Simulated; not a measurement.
# Sr3Tl3, a composed functional: a self-consistent calculation at fixed positions

Program: an electronic-structure code (development build), plane waves with its own PAW datasets. The cell is a slab in vacuum. It was generated, and needn't be a real material.

## Input

Lengths are in Å, energies in eV and positions fractional. Keys for the starting density, mixing and convergence are left out.

```yaml
crystal:
  lattice:
    - [3.962769, 0.0, 0.0]
    - [-0.085506, 3.923476, 0.0]
    - [0.0, 0.0, 21.735538]
  atoms:
    - { symbol: Sr, position: [0.075158, 0.00827, 0.141865] }
    - { symbol: Sr, position: [0.955388, 0.0276, 0.325084] }
    - { symbol: Sr, position: [0.001659, 0.017551, 0.496049] }
    - { symbol: Tl, position: [0.658517, 0.514928, 0.061035] }
    - { symbol: Tl, position: [0.49283, 0.619411, 0.21736] }
    - { symbol: Tl, position: [0.560776, 0.557618, 0.389743] }
kpoints:
  mp_grid: { grid: [5, 5, 1], shift: [0.5, 0.5, 0.0] }
magnetization:
  spin_polarized: false
scf:
  occupations: { method: fermi_dirac }
  lower_state_search: "off"
hamiltonian:
  pseudopotentials: { kind: paw }
  xc: { exchange: pbe, correlation: lyp }
basis:
  ecutwfc: 420
```

## Result

- Free energy: -44917.0961 eV per cell, -7486.1827 eV per atom (its zero depends on the PAW datasets)
- Energy extrapolated to zero smearing: -44917.0290 eV per cell
- Valence electrons: 69
- k-points at the start of the run: 13
- Spin: not polarised

Electrons near each atom are the smooth valence density's integral over a sphere (radii in Å: Sr 1.40, Tl 1.40). The spheres may overlap, only waves up to 11 Å⁻¹ are summed, and the values aren't ionic charges.

| Atom | Electrons |
|---|---|
| Sr 1 | 8.19 |
| Sr 2 | 8.18 |
| Sr 3 | 8.00 |
| Tl 4 | 11.29 |
| Tl 5 | 11.44 |
| Tl 6 | 11.48 |

Long-wave Fourier components of the smooth valence density, as its integral over the cell times exp(-iG·r), in electrons:

| h k l | d, Å | Re | Im |
|---|---|---|---|
| 0 0 1 | 21.735 | -3.43 | -42.2 |
| 0 0 2 | 10.868 | 1.66 | -2.34 |
| 0 0 3 | 7.245 | -3.91 | -14.3 |
| 0 0 4 | 5.434 | -3.99 | -2.07 |
| 0 0 5 | 4.347 | 1.14 | -0.67 |
| 1 0 0 | 3.962 | -4.75 | 9.18 |
| 0 1 0 | 3.924 | -5.63 | 8.01 |
| 1 0 1 | 3.898 | -1.16 | 7.86 |
| 1 0 -1 | 3.898 | -8.77 | -4.37 |
| 0 1 1 | 3.861 | -0.70 | 5.16 |
| 0 1 -1 | 3.861 | -14.6 | -4.20 |
| 1 0 2 | 3.722 | 2.13 | 4.22 |
| 1 0 -2 | 3.722 | 6.57 | 6.96 |
| 0 1 2 | 3.690 | -0.28 | -4.32 |

This state isn't known to be the ground state.
